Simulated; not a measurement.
# Mo4S8Al, a composed functional: a self-consistent calculation at fixed positions

Program: an electronic-structure code (development build), plane waves with its own PAW datasets. The cell is strained, with displaced atoms. It was generated, and needn't be a real material.

## Input

Lengths are in Å, energies in eV and positions fractional. Keys for the starting density, mixing and convergence are left out.

```yaml
crystal:
  lattice:
    - [6.838502, -0.013025, 0.120504]
    - [3.369194, 5.758508, 0.029081]
    - [3.475623, 1.871874, 5.449308]
  atoms:
    - { symbol: Mo, position: [0.402403, 0.393964, 0.403726] }
    - { symbol: S, position: [0.645509, 0.62717, 0.629661] }
    - { symbol: S, position: [0.626828, 0.656006, 0.081243] }
    - { symbol: S, position: [0.065642, 0.664463, 0.651993] }
    - { symbol: S, position: [0.646639, 0.093981, 0.623724] }
    - { symbol: Al, position: [0.993843, 0.002562, 0.013839] }
    - { symbol: S, position: [0.123271, 0.130524, 0.610371] }
    - { symbol: S, position: [0.65336, 0.136836, 0.111788] }
    - { symbol: S, position: [0.115602, 0.632448, 0.147831] }
    - { symbol: S, position: [0.094847, 0.15522, 0.142807] }
    - { symbol: Mo, position: [0.420515, 0.40047, 0.790567] }
    - { symbol: Mo, position: [0.787838, 0.413637, 0.413963] }
    - { symbol: Mo, position: [0.391917, 0.79992, 0.42999] }
kpoints:
  mp_grid: { grid: [4, 4, 4], shift: [0.0, 0.0, 0.0] }
magnetization:
  spin_polarized: false
scf:
  occupations: { method: fermi_dirac }
  lower_state_search: "off"
hamiltonian:
  pseudopotentials: { kind: paw }
  xc: { exchange: slater, correlation: lda }
basis:
  ecutwfc: 420
```

## Result

- Free energy: -26848.4093 eV per cell, -2065.2623 eV per atom (its zero depends on the PAW datasets)
- Energy extrapolated to zero smearing: -26848.3229 eV per cell
- Valence electrons: 107
- k-points at the start of the run: 36
- Spin: not polarised

Electrons near each atom are the smooth valence density's integral over a sphere (radii in Å: Mo 1.40, S 1.32, Al 1.40). The spheres may overlap, only waves up to 11 Å⁻¹ are summed, and the values aren't ionic charges.

| Atom | Electrons |
|---|---|
| Mo 1 | 12.97 |
| S 2 | 6.11 |
| S 3 | 5.48 |
| S 4 | 5.47 |
| S 5 | 5.76 |
| Al 6 | 3.69 |
| S 7 | 5.55 |
| S 8 | 5.64 |
| S 9 | 5.54 |
| S 10 | 5.49 |
| Mo 11 | 13.25 |
| Mo 12 | 13.52 |
| Mo 13 | 13.18 |

Long-wave Fourier components of the smooth valence density, as its integral over the cell times exp(-iG·r), in electrons:

| h k l | d, Å | Re | Im |
|---|---|---|---|
| 1 1 1 | 5.540 | -19.2 | 10.6 |
| 1 0 0 | 5.490 | -20.5 | -4.31 |
| 0 1 0 | 5.453 | -21.5 | -7.55 |
| 0 0 1 | 5.397 | -24.3 | -5.57 |
| 1 0 1 | 4.850 | 12.9 | -1.24 |
| 1 1 0 | 4.699 | 15.1 | -0.34 |
| 0 1 1 | 4.667 | 11.3 | -0.74 |
| 2 1 1 | 3.418 | 4.39 | -1.51 |
| 1 -1 0 | 3.365 | 5.11 | -2.19 |
| 1 1 2 | 3.361 | 3.72 | -6.01 |
| 1 2 1 | 3.335 | 3.15 | -2.21 |
| 0 1 -1 | 3.333 | 5.88 | -0.15 |
| 1 0 -1 | 3.288 | 6.21 | 3.50 |
| 2 1 2 | 2.929 | 7.33 | 11.2 |

This state isn't known to be the ground state.
